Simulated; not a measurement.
# NOH, PBE: a self-consistent calculation at fixed positions

Program: an electronic-structure code (development build), plane waves with its own PAW datasets. The system is an isolated atom, molecule or cluster in a periodic box.

## Input

Lengths are in Å, energies in eV and positions fractional. Keys for the starting density, mixing and convergence are left out.

```yaml
crystal:
  lattice:
    - [11.884013, 0.0, 0.0]
    - [0.0, 11.135299, 0.0]
    - [0.0, 0.0, 10.773776]
  atoms:
    - { symbol: "N", position: [0.487377599, 0.512511406, 0.524245664] }
    - { symbol: O, position: [0.568691913, 0.539691679, 0.475754336] }
    - { symbol: H, position: [0.431308087, 0.460308321, 0.495684036] }
kpoints:
  mp_grid: { grid: [1, 1, 1], shift: [0.0, 0.0, 0.0] }
magnetization:
  spin_polarized: false
scf:
  occupations: { method: fixed }
  lower_state_search: "off"
hamiltonian:
  pseudopotentials: { kind: paw }
  xc: pbe
basis:
  ecutwfc: 420
```

## Result

- Free energy: -962.9046 eV per cell, -320.9682 eV per atom (its zero depends on the PAW datasets)
- Valence electrons: 12
- k-points at the start of the run: 1
- Spin: not polarised

Electrons near each atom are the smooth valence density's integral over a sphere (radii in Å: N 1.02, O 0.95, H 0.66). The spheres may overlap, only waves up to 11 Å⁻¹ are summed, and the values aren't ionic charges.

| Atom | Electrons |
|---|---|
| N 1 | 6.02 |
| O 2 | 6.10 |
| H 3 | 1.14 |

Long-wave Fourier components of the smooth valence density, as its integral over the cell times exp(-iG·r), in electrons:

| h k l | d, Å | Re | Im |
|---|---|---|---|
| 1 0 0 | 11.884 | -11.0 | 1.78 |
| 0 1 0 | 11.135 | -11.4 | 1.70 |
| 0 0 1 | 10.774 | -11.4 | -0.12 |
| 1 1 0 | 8.126 | 9.86 | -3.20 |
| 1 -1 0 | 8.126 | 11.2 | -0.13 |
| 1 0 1 | 7.982 | 11.0 | -1.67 |
| 1 0 -1 | 7.982 | 10.1 | -1.74 |
| 0 1 1 | 7.743 | 11.0 | -1.52 |
| 0 1 -1 | 7.743 | 10.8 | -1.72 |
| 1 1 1 | 6.487 | -9.92 | 3.15 |
| 1 1 -1 | 6.487 | -8.88 | 2.98 |
| 1 -1 1 | 6.487 | -11.0 | 0.02 |
| 1 -1 -1 | 6.487 | -10.3 | 0.26 |
| 2 0 0 | 5.942 | 8.52 | -2.94 |

This state isn't known to be the ground state.
